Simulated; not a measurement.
# N2Sb2S2, a composed functional: a self-consistent calculation at fixed positions

Program: an electronic-structure code (development build), plane waves with its own PAW datasets. The cell is a known structure type with other elements put in, then strained and with its atoms displaced. It was generated, and needn't be a real material.

## Input

Lengths are in Å, energies in eV and positions fractional. Keys for the starting density, mixing and convergence are left out.

```yaml
crystal:
  lattice:
    - [4.752809, -0.065765, -0.038798]
    - [-0.078977, 5.466012, 0.044294]
    - [-0.028727, 0.027309, 3.384301]
  atoms:
    - { symbol: "N", position: [0.262011, 0.985689, 0.005816] }
    - { symbol: "N", position: [0.75931, 0.510599, 0.504079] }
    - { symbol: Sb, position: [0.043933, 0.371897, 0.016065] }
    - { symbol: Sb, position: [0.997641, 0.907581, 0.479355] }
    - { symbol: S, position: [0.459301, 0.640617, 0.937701] }
    - { symbol: S, position: [0.528945, 0.179574, 0.492649] }
kpoints:
  mp_grid: { grid: [2, 2, 3], shift: [0, 0, 0] }
magnetization:
  spin_polarized: false
scf:
  occupations: { method: gaussian, width: 0.087 }
hamiltonian:
  pseudopotentials: { kind: paw }
  xc: { preset: r2scan0, exx: 0.208 }
basis:
  ecutwfc: 500
```

## Result

The hybrid ran on the mesh above. Its free energy and density were then corrected to a 4×4×5 mesh, by adding the change that an r2SCAN run showed between the two meshes.

- Free energy: -15568.5708 eV per cell, -2594.7618 eV per atom (its zero depends on the PAW datasets)
- Valence electrons: 52
- k-points at the start of the run: 8
- Spin: not polarised

Electrons near each atom are the smooth valence density's integral over a sphere (radii in Å: N 1.02, Sb 1.40, S 1.32). The spheres may overlap, only waves up to 11 Å⁻¹ are summed, and the values aren't ionic charges.

| Atom | Electrons |
|---|---|
| N 1 | 4.79 |
| N 2 | 4.67 |
| Sb 3 | 13.15 |
| Sb 4 | 13.22 |
| S 5 | 5.33 |
| S 6 | 5.32 |

Long-wave Fourier components of the smooth valence density, as its integral over the cell times exp(-iG·r), in electrons:

| h k l | d, Å | Re | Im |
|---|---|---|---|
| 0 1 0 | 5.464 | 0.80 | -2.07 |
| 1 0 0 | 4.751 | 14.4 | -3.30 |
| 1 -1 0 | 3.636 | 2.61 | -3.63 |
| 1 1 0 | 3.536 | 1.02 | -5.56 |
| 0 0 1 | 3.384 | -0.22 | -1.24 |
| 0 1 1 | 2.897 | -9.78 | -8.03 |
| 0 1 -1 | 2.857 | -7.94 | -5.82 |
| 1 0 -1 | 2.778 | -0.42 | -7.02 |
| 1 0 1 | 2.735 | -0.65 | -11.9 |
| 0 2 0 | 2.732 | 7.13 | 11.7 |
| 1 -1 -1 | 2.506 | -7.99 | 13.6 |
| 1 -1 1 | 2.449 | -8.99 | 12.8 |
| 1 1 -1 | 2.447 | -10.7 | -10.6 |
| 1 1 1 | 2.442 | -9.70 | -9.92 |

This state isn't known to be the ground state.
